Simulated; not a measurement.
# K2Sb2Mn2, r2SCAN: a self-consistent calculation at fixed positions

Program: an electronic-structure code (development build), plane waves with its own PAW datasets. The cell is a crystal's, with a point defect. It was generated, and needn't be a real material.

## Input

Lengths are in Å, energies in eV and positions fractional. Keys for the starting density, mixing and convergence are left out.

```yaml
crystal:
  lattice:
    - [4.651318, 0.174714, 0.048131]
    - [0.174714, 4.751068, 0.057682]
    - [0.08444, 0.101195, 8.469375]
  atoms:
    - { symbol: K, position: [0.001889, 0.497597, 0.651583] }
    - { symbol: Sb, position: [0.490119, 0.002148, 0.346125] }
    - { symbol: K, position: [0.020236, 0.505293, 0.197702] }
    - { symbol: Sb, position: [0.489881, 0.00316, 0.813116] }
    - { symbol: Mn, position: [0.004957, 0.994325, 0.994244] }
    - { symbol: Mn, position: [0.505957, 0.511239, 0.999795] }
kpoints:
  mp_grid: { grid: [4, 4, 2], shift: [0.5, 0.5, 0.5] }
magnetization:
  spin_polarized: false
scf:
  occupations: { method: methfessel_paxton, width: 0.0261 }
  lower_state_search: "off"
hamiltonian:
  pseudopotentials: { kind: paw }
  xc: r2scan
basis:
  ecutwfc: 500
```

## Result

- Free energy: -23883.3563 eV per cell, -3980.5594 eV per atom (its zero depends on the PAW datasets)
- Energy extrapolated to zero smearing: -23883.3562 eV per cell
- Valence electrons: 78
- k-points at the start of the run: 16
- Spin: not polarised

Electrons near each atom are the smooth valence density's integral over a sphere (radii in Å: K 1.40, Sb 1.40, Mn 1.40). The spheres may overlap, only waves up to 11 Å⁻¹ are summed, and the values aren't ionic charges.

| Atom | Electrons |
|---|---|
| K 1 | 7.83 |
| Sb 2 | 12.92 |
| K 3 | 7.98 |
| Sb 4 | 13.10 |
| Mn 5 | 13.99 |
| Mn 6 | 13.96 |

Long-wave Fourier components of the smooth valence density, as its integral over the cell times exp(-iG·r), in electrons:

| h k l | d, Å | Re | Im |
|---|---|---|---|
| 0 0 1 | 8.466 | 23.8 | 0.77 |
| 0 1 0 | 4.740 | 10.2 | 1.09 |
| 1 0 0 | 4.641 | -10.0 | -2.33 |
| 0 0 2 | 4.233 | 5.31 | 9.61 |
| 0 1 1 | 4.177 | -0.06 | 3.78 |
| 1 0 1 | 4.103 | -0.20 | -1.45 |
| 0 1 -1 | 4.096 | -0.73 | -0.90 |
| 1 0 -1 | 4.038 | 0.99 | 1.37 |
| 1 1 0 | 3.446 | -8.50 | -1.22 |
| 1 1 1 | 3.227 | 25.4 | -0.69 |
| 1 -1 0 | 3.200 | -7.66 | -1.21 |
| 0 1 2 | 3.194 | -3.61 | 25.5 |
| 1 1 -1 | 3.158 | 23.5 | -0.83 |
| 1 0 2 | 3.158 | 4.34 | -21.3 |

This state isn't known to be the ground state.
